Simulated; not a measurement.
# Si2DyRu3, PBE: a self-consistent calculation at fixed positions

Program: an electronic-structure code (development build), plane waves with its own PAW datasets. The cell is a known structure type with other elements put in, then strained and with its atoms displaced. It was generated, and needn't be a real material.

## Input

Lengths are in Å, energies in eV and positions fractional. Keys for the starting density, mixing and convergence are left out.

```yaml
crystal:
  lattice:
    - [5.531139, -0.056326, 0.158059]
    - [-2.814349, 4.845789, -0.042244]
    - [0.102021, 0.027417, 3.55818]
  atoms:
    - { symbol: Si, position: [0.326088, 0.657681, 0.974646] }
    - { symbol: Si, position: [0.685131, 0.331818, 0.025855] }
    - { symbol: Dy, position: [0.020066, 0.031492, 0.992208] }
    - { symbol: Ru, position: [0.507354, 0.010886, 0.462749] }
    - { symbol: Ru, position: [0.508763, 0.500987, 0.525759] }
    - { symbol: Ru, position: [0.994265, 0.503216, 0.525628] }
kpoints:
  mp_grid: { grid: [4, 4, 5], shift: [0.0, 0.5, 0.5] }
magnetization:
  spin_polarized: false
scf:
  occupations: { method: fermi_dirac }
  lower_state_search: "off"
hamiltonian:
  pseudopotentials: { kind: paw }
  xc: pbe
basis:
  ecutwfc: 420
```

## Result

- Free energy: -29512.2633 eV per cell, -4918.7106 eV per atom (its zero depends on the PAW datasets)
- Energy extrapolated to zero smearing: -29511.8266 eV per cell
- Valence electrons: 76
- k-points at the start of the run: 40
- Spin: not polarised

Electrons near each atom are the smooth valence density's integral over a sphere (radii in Å: Si 1.40, Dy 1.40, Ru 1.40). The spheres may overlap, only waves up to 11 Å⁻¹ are summed, and the values aren't ionic charges.

| Atom | Electrons |
|---|---|
| Si 1 | 4.14 |
| Si 2 | 4.43 |
| Dy 3 | 17.86 |
| Ru 4 | 15.52 |
| Ru 5 | 15.47 |
| Ru 6 | 15.64 |

Long-wave Fourier components of the smooth valence density, as its integral over the cell times exp(-iG·r), in electrons:

| h k l | d, Å | Re | Im |
|---|---|---|---|
| 1 -1 0 | 4.836 | 0.51 | -0.30 |
| 0 1 0 | 4.816 | 0.34 | -3.87 |
| 1 0 0 | 4.749 | 1.06 | -0.18 |
| 0 0 1 | 3.554 | -15.4 | 1.70 |
| 1 0 1 | 2.927 | 21.0 | 0.02 |
| 1 -1 1 | 2.923 | 20.2 | 5.03 |
| 0 1 1 | 2.882 | 20.0 | -6.74 |
| 0 1 -1 | 2.838 | 20.5 | 2.56 |
| 1 -1 -1 | 2.808 | 20.1 | -0.70 |
| 1 -2 0 | 2.802 | 4.12 | 3.23 |
| 1 0 -1 | 2.770 | 19.4 | -5.37 |
| 2 -1 0 | 2.762 | 4.50 | -0.96 |
| 1 1 0 | 2.751 | 3.84 | -3.42 |
| 2 -2 0 | 2.418 | 32.9 | 2.05 |

This state isn't known to be the ground state.
